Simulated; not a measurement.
# LiBr2, r2SCAN: a self-consistent calculation at fixed positions

Program: an electronic-structure code (development build), plane waves with its own PAW datasets. The cell is a known structure type with other elements put in, then strained and with its atoms displaced. It was generated, and needn't be a real material.

## Input

Lengths are in Å, energies in eV and positions fractional. Keys for the starting density, mixing and convergence are left out.

```yaml
crystal:
  lattice:
    - [1.996532, 3.454637, 0.031697]
    - [-1.940554, 3.422318, 0.01558]
    - [0.025038, 0.042406, 6.122606]
  atoms:
    - { symbol: Li, position: [0.001332, 0.964352, 0.032838] }
    - { symbol: Br, position: [0.309446, 0.38139, 0.324711] }
    - { symbol: Br, position: [0.65287, 0.765211, 0.738414] }
kpoints:
  mp_grid: { grid: [5, 5, 3], shift: [0.0, 0.0, 0.5] }
magnetization:
  spin_polarized: false
scf:
  occupations: { method: fermi_dirac, width: 0.015 }
  lower_state_search: "off"
hamiltonian:
  pseudopotentials: { kind: paw }
  xc: r2scan
basis:
  ecutwfc: 500
```

## Result

- Free energy: -5793.0794 eV per cell, -1931.0265 eV per atom (its zero depends on the PAW datasets)
- Energy extrapolated to zero smearing: -5793.0760 eV per cell
- Valence electrons: 17
- k-points at the start of the run: 38
- Spin: not polarised

Electrons near each atom are the smooth valence density's integral over a sphere (radii in Å: Li 1.40, Br 1.40). The spheres may overlap, only waves up to 11 Å⁻¹ are summed, and the values aren't ionic charges.

| Atom | Electrons |
|---|---|
| Li 1 | 2.40 |
| Br 2 | 5.92 |
| Br 3 | 5.92 |

Long-wave Fourier components of the smooth valence density, as its integral over the cell times exp(-iG·r), in electrons:

| h k l | d, Å | Re | Im |
|---|---|---|---|
| 0 0 1 | 6.122 | -0.62 | 0.10 |
| 1 0 0 | 3.441 | -1.41 | -0.42 |
| 1 1 0 | 3.438 | -2.48 | 1.99 |
| 0 1 0 | 3.393 | -0.37 | 1.56 |
| 0 0 2 | 3.061 | -3.08 | 1.26 |
| 1 0 1 | 3.017 | -2.41 | -0.05 |
| 1 1 1 | 3.015 | 6.12 | -2.56 |
| 1 0 -1 | 2.982 | 6.91 | 2.04 |
| 1 1 -1 | 2.980 | -1.49 | 1.21 |
| 0 1 -1 | 2.968 | 6.95 | -0.68 |
| 0 1 1 | 2.967 | -1.75 | 2.81 |
| 1 0 2 | 2.303 | 3.74 | -1.30 |
| 1 1 2 | 2.302 | 1.92 | -0.67 |
| 0 1 -2 | 2.273 | 0.86 | 0.94 |

This state isn't known to be the ground state.
